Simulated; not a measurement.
# CuCd2P2O8, r2SCAN: a self-consistent calculation at fixed positions

Program: an electronic-structure code (development build), plane waves with its own PAW datasets. The cell is strained, with displaced atoms. It was generated, and needn't be a real material.

## Input

Lengths are in Å, energies in eV and positions fractional. Keys for the starting density, mixing and convergence are left out.

```yaml
crystal:
  lattice:
    - [4.675321, 0.12119, -0.031636]
    - [1.998781, 5.555785, -0.110264]
    - [0.421641, 1.764452, 6.269477]
  atoms:
    - { symbol: Cu, position: [0.010885, 0.977145, 0.995805] }
    - { symbol: Cd, position: [0.281263, 0.297093, 0.302883] }
    - { symbol: Cd, position: [0.712433, 0.711755, 0.697332] }
    - { symbol: P, position: [0.394441, 0.313776, 0.793652] }
    - { symbol: P, position: [0.63238, 0.697936, 0.218348] }
    - { symbol: O, position: [0.772054, 0.40605, 0.322703] }
    - { symbol: O, position: [0.190251, 0.615657, 0.673087] }
    - { symbol: O, position: [0.31335, 0.691497, 0.153718] }
    - { symbol: O, position: [0.707366, 0.305368, 0.824454] }
    - { symbol: O, position: [0.20444, 0.224752, 0.988642] }
    - { symbol: O, position: [0.783335, 0.760275, 0.006071] }
    - { symbol: O, position: [0.368189, 0.134358, 0.656342] }
    - { symbol: O, position: [0.618861, 0.87476, 0.340245] }
kpoints:
  mp_grid: { grid: [4, 4, 3], shift: [0.0, 0.5, 0.0] }
magnetization:
  spin_polarized: false
scf:
  occupations: { method: methfessel_paxton, width: 0.0314 }
  lower_state_search: "off"
hamiltonian:
  pseudopotentials: { kind: paw }
  xc: r2scan
basis:
  ecutwfc: 500
```

## Result

- Free energy: -29236.7316 eV per cell, -2248.9794 eV per atom (its zero depends on the PAW datasets)
- Energy extrapolated to zero smearing: -29236.7319 eV per cell
- Valence electrons: 117
- k-points at the start of the run: 24
- Spin: not polarised

Electrons near each atom are the smooth valence density's integral over a sphere (radii in Å: Cu 1.40, Cd 1.40, P 1.39, O 0.95). The spheres may overlap, only waves up to 11 Å⁻¹ are summed, and the values aren't ionic charges.

| Atom | Electrons |
|---|---|
| Cu 1 | 18.99 |
| Cd 2 | 18.60 |
| Cd 3 | 18.69 |
| P 4 | 8.98 |
| P 5 | 9.85 |
| O 6 | 5.84 |
| O 7 | 5.77 |
| O 8 | 5.90 |
| O 9 | 5.98 |
| O 10 | 5.88 |
| O 11 | 5.98 |
| O 12 | 5.85 |
| O 13 | 6.01 |

Long-wave Fourier components of the smooth valence density, as the integral over the cell of the density times exp(-iG·r), in electrons:

| h k l | d, Å | Re | Im |
|---|---|---|---|
| 0 0 1 | 6.302 | 13.4 | 0.88 |
| 0 1 0 | 5.325 | 1.63 | 3.19 |
| 0 1 1 | 4.693 | 2.96 | 4.01 |
| 1 0 0 | 4.356 | -0.18 | -0.63 |
| 1 1 0 | 4.188 | -19.6 | 0.31 |
| 1 1 1 | 3.794 | 24.7 | 0.68 |
| 0 1 -1 | 3.640 | 31.0 | 1.27 |
| 1 0 -1 | 3.638 | 38.1 | -2.59 |
| 1 0 1 | 3.531 | 2.49 | 0.22 |
| 1 1 -1 | 3.246 | 20.5 | -0.44 |
| 0 0 2 | 3.151 | -14.4 | 0.45 |
| 0 1 2 | 3.073 | 49.5 | 3.11 |
| 1 -1 0 | 2.900 | 37.9 | -2.71 |
| 1 -1 -1 | 2.809 | 4.27 | -1.90 |

This state isn't known to be the ground state.
